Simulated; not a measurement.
# O8K6Tm2, r2SCAN: a self-consistent calculation at fixed positions

Program: an electronic-structure code (development build), plane waves with its own PAW datasets. The cell is a known structure type with other elements put in, at an estimated volume. It was generated, and needn't be a real material.

## Input

Lengths are in Å, energies in eV and positions fractional. Keys for the starting density, mixing and convergence are left out.

```yaml
crystal:
  lattice:
    - [6.26607896, 0.0, 0.0]
    - [-1.70745233, 6.1715108, 0.0]
    - [-0.83722791, -1.79761786, 7.15805872]
  atoms:
    - { symbol: O, position: [0.0162, 0.1015, 0.2333] }
    - { symbol: O, position: [0.9838, 0.8985, 0.7667] }
    - { symbol: K, position: [0.1629, 0.768, 0.1675] }
    - { symbol: K, position: [0.8371, 0.232, 0.8325] }
    - { symbol: O, position: [0.1826, 0.5563, 0.4253] }
    - { symbol: O, position: [0.8174, 0.4437, 0.5747] }
    - { symbol: O, position: [0.7628, 0.4766, 0.147] }
    - { symbol: O, position: [0.2372, 0.5234, 0.853] }
    - { symbol: Tm, position: [0.83999, 0.29928, 0.31531] }
    - { symbol: Tm, position: [0.16001, 0.70072, 0.68469] }
    - { symbol: K, position: [0.3489, 0.2271, 0.5393] }
    - { symbol: K, position: [0.6511, 0.7729, 0.4607] }
    - { symbol: O, position: [0.5508, 0.0606, 0.2698] }
    - { symbol: O, position: [0.4492, 0.9394, 0.7302] }
    - { symbol: K, position: [0.3304, 0.226, 0.0241] }
    - { symbol: K, position: [0.6696, 0.774, 0.9759] }
kpoints:
  mp_grid: { grid: [3, 3, 3], shift: [0.0, 0.0, 0.0] }
magnetization:
  spin_polarized: false
scf:
  occupations: { method: fermi_dirac }
  lower_state_search: standard
hamiltonian:
  pseudopotentials: { kind: paw }
  xc: r2scan
basis:
  ecutwfc: 500
```

## Result

- Free energy: -39653.2772 eV per cell, -2478.3298 eV per atom (its zero depends on the PAW datasets)
- Energy extrapolated to zero smearing: -39652.8932 eV per cell
- Valence electrons: 148
- k-points at the start of the run: 14
- Spin: not polarised

Electrons near each atom are the smooth valence density's integral over a sphere (radii in Å: O 0.95, K 1.40, Tm 1.40). The spheres may overlap, only waves up to 11 Å⁻¹ are summed, and the values aren't ionic charges.

| Atom | Electrons |
|---|---|
| O 1 | 5.63 |
| O 2 | 5.63 |
| K 3 | 7.93 |
| K 4 | 7.93 |
| O 5 | 5.64 |
| O 6 | 5.64 |
| O 7 | 5.65 |
| O 8 | 5.65 |
| Tm 9 | 21.86 |
| Tm 10 | 21.86 |
| K 11 | 7.88 |
| K 12 | 7.88 |
| O 13 | 5.63 |
| O 14 | 5.63 |
| K 15 | 7.89 |
| K 16 | 7.89 |

Long-wave Fourier components of the smooth valence density, as its integral over the cell times exp(-iG·r), in electrons:

| h k l | d, Å | Re | Im |
|---|---|---|---|
| 0 0 1 | 7.158 | -12.2 | 0.00 |
| 0 1 0 | 5.986 | -8.49 | 0.00 |
| 1 0 0 | 5.944 | 19.7 | 0.00 |
| 0 1 -1 | 5.266 | 39.2 | 0.00 |
| 1 -1 0 | 5.032 | -39.4 | 0.00 |
| 1 0 -1 | 5.031 | -31.8 | 0.00 |
| 1 -1 1 | 4.228 | 20.2 | 0.00 |
| 1 0 1 | 4.221 | 21.7 | 0.00 |
| 0 1 1 | 4.124 | -22.0 | 0.00 |
| 1 -1 -1 | 4.014 | 15.1 | 0.00 |
| 1 1 -1 | 3.707 | 23.2 | 0.00 |
| 1 1 0 | 3.703 | 10.9 | 0.00 |
| 0 0 2 | 3.579 | -24.5 | 0.00 |
| 0 1 -2 | 3.466 | -30.3 | 0.00 |

This state isn't known to be the ground state.
